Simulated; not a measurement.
# Au3In3N3, ωPBEh: a self-consistent calculation at fixed positions

Program: an electronic-structure code (development build), plane waves with its own PAW datasets. The cell is a known structure type with other elements put in, at an estimated volume. It was generated, and needn't be a real material.

## Input

Lengths are in Å, energies in eV and positions fractional. Keys for the starting density, mixing and convergence are left out.

```yaml
crystal:
  lattice:
    - [3.464367, 6.000458, 0.0]
    - [-3.464367, 6.000458, 0.0]
    - [0.0, 0.0, 3.630492]
  atoms:
    - { symbol: Au, position: [0.3333, 0.3334, 0.0] }
    - { symbol: Au, position: [0.6667, 0.6666, 0.0] }
    - { symbol: In, position: [0.245, 0.755, 0.0] }
    - { symbol: In, position: [0.755, 0.0, 0.0] }
    - { symbol: In, position: [0.0, 0.245, 0.0] }
    - { symbol: "N", position: [0.585, 0.415, 0.5] }
    - { symbol: "N", position: [0.415, 0.0, 0.5] }
    - { symbol: "N", position: [0.0, 0.585, 0.5] }
    - { symbol: Au, position: [0.0, 0.0, 0.5] }
kpoints:
  mp_grid: { grid: [2, 2, 3], shift: [0, 0, 0] }
magnetization:
  spin_polarized: false
scf:
  occupations: { method: methfessel_paxton, width: 0.0473 }
hamiltonian:
  pseudopotentials: { kind: paw }
  xc: wpbeh
total_charge: 1
basis:
  ecutwfc: 420
```

## Result

The hybrid ran on the mesh above. Its free energy and density were then corrected to a 3×3×5 mesh, by adding the change that a PBE run showed between the two meshes.

- Free energy: -57366.4563 eV per cell, -6374.0507 eV per atom (its zero depends on the PAW datasets)
- Valence electrons: 110
- k-points at the start of the run: 6
- Spin: not polarised

Electrons near each atom are the smooth valence density's integral over a sphere (radii in Å: Au 1.40, In 1.40, N 1.02). The spheres may overlap, only waves up to 11 Å⁻¹ are summed, and the values aren't ionic charges.

| Atom | Electrons |
|---|---|
| Au 1 | 17.65 |
| Au 2 | 17.65 |
| In 3 | 11.58 |
| In 4 | 11.58 |
| In 5 | 11.58 |
| N 6 | 4.21 |
| N 7 | 4.21 |
| N 8 | 4.21 |
| Au 9 | 18.38 |

Long-wave Fourier components of the smooth valence density, as its integral over the cell times exp(-iG·r), in electrons:

| h k l | d, Å | Re | Im |
|---|---|---|---|
| 0 1 0 | 6.000 | 8.32 | 0.00 |
| 1 0 0 | 6.000 | 8.34 | 0.00 |
| 1 1 0 | 6.000 | 8.34 | 0.00 |
| 0 0 1 | 3.631 | 28.0 | 0.00 |
| 1 2 0 | 3.464 | 26.9 | 9.24 |
| 1 -1 0 | 3.464 | 26.9 | 9.24 |
| 2 1 0 | 3.464 | 26.9 | -9.24 |
| 0 1 1 | 3.106 | -13.4 | 0.00 |
| 0 1 -1 | 3.106 | -13.4 | 0.00 |
| 1 0 1 | 3.106 | -13.4 | 0.00 |
| 1 0 -1 | 3.106 | -13.4 | 0.00 |
| 1 1 1 | 3.106 | -13.4 | 0.00 |
| 1 1 -1 | 3.106 | -13.4 | 0.00 |
| 0 2 0 | 3.000 | -1.02 | 0.00 |

This state isn't known to be the ground state.
